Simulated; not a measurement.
# Ba2CuBrO2, PBE0: a self-consistent calculation at fixed positions

Program: an electronic-structure code (development build), plane waves with its own PAW datasets. The cell is strained, with displaced atoms. It was generated, and needn't be a real material.

## Input

Lengths are in Å, energies in eV and positions fractional. Keys for the starting density, mixing and convergence are left out.

```yaml
crystal:
  lattice:
    - [4.37252, 0.165895, 0.030085]
    - [-2.042591, 3.640929, -0.005021]
    - [-2.06946, 1.18485, 9.844916]
  atoms:
    - { symbol: Ba, position: [0.769475, 0.252753, 0.240496] }
    - { symbol: Ba, position: [0.281009, 0.761725, 0.751179] }
    - { symbol: Cu, position: [0.523889, 0.500102, 0.502178] }
    - { symbol: Br, position: [0.0177, 0.000792, 0.001288] }
    - { symbol: O, position: [0.425694, 0.567331, 0.31289] }
    - { symbol: O, position: [0.528695, 0.42991, 0.687853] }
kpoints:
  mp_grid: { grid: [2, 2, 1], shift: [0, 0, 0] }
magnetization:
  spin_polarized: false
scf:
  occupations: { method: fermi_dirac }
hamiltonian:
  pseudopotentials: { kind: paw }
  xc: pbe0
basis:
  ecutwfc: 420
```

## Result

The hybrid ran on the mesh above. Its free energy and density were then corrected to a 5×5×2 mesh, by adding the change that a PBE run showed between the two meshes.

- Free energy: -22457.9479 eV per cell, -3742.9913 eV per atom (its zero depends on the PAW datasets)
- Valence electrons: 58
- k-points at the start of the run: 4
- Spin: not polarised

Electrons near each atom are the smooth valence density's integral over a sphere (radii in Å: Ba 1.40, Cu 1.40, Br 1.40, O 0.95). The spheres may overlap, only waves up to 11 Å⁻¹ are summed, and the values aren't ionic charges.

| Atom | Electrons |
|---|---|
| Ba 1 | 7.37 |
| Ba 2 | 7.42 |
| Cu 3 | 18.95 |
| Br 4 | 6.14 |
| O 5 | 5.66 |
| O 6 | 5.71 |

Long-wave Fourier components of the smooth valence density, as its integral over the cell times exp(-iG·r), in electrons:

| h k l | d, Å | Re | Im |
|---|---|---|---|
| 0 0 1 | 9.856 | -15.9 | 0.22 |
| 0 0 2 | 4.928 | 1.47 | -1.16 |
| 1 0 0 | 3.868 | -21.9 | 0.53 |
| 1 0 -1 | 3.752 | 17.0 | 0.17 |
| 0 1 0 | 3.685 | -20.9 | -0.09 |
| 1 -1 -1 | 3.611 | -21.2 | 0.51 |
| 0 1 1 | 3.608 | 17.8 | -0.05 |
| 1 -1 0 | 3.544 | 17.5 | -0.74 |
| 1 0 1 | 3.466 | 28.2 | -3.98 |
| 0 1 -1 | 3.314 | 26.4 | -0.37 |
| 0 0 3 | 3.285 | -3.55 | 0.40 |
| 1 -1 -2 | 3.256 | 25.8 | -3.45 |
| 1 0 -2 | 3.231 | -7.59 | 2.25 |
| 0 1 2 | 3.153 | -9.10 | 0.36 |

This state isn't known to be the ground state.
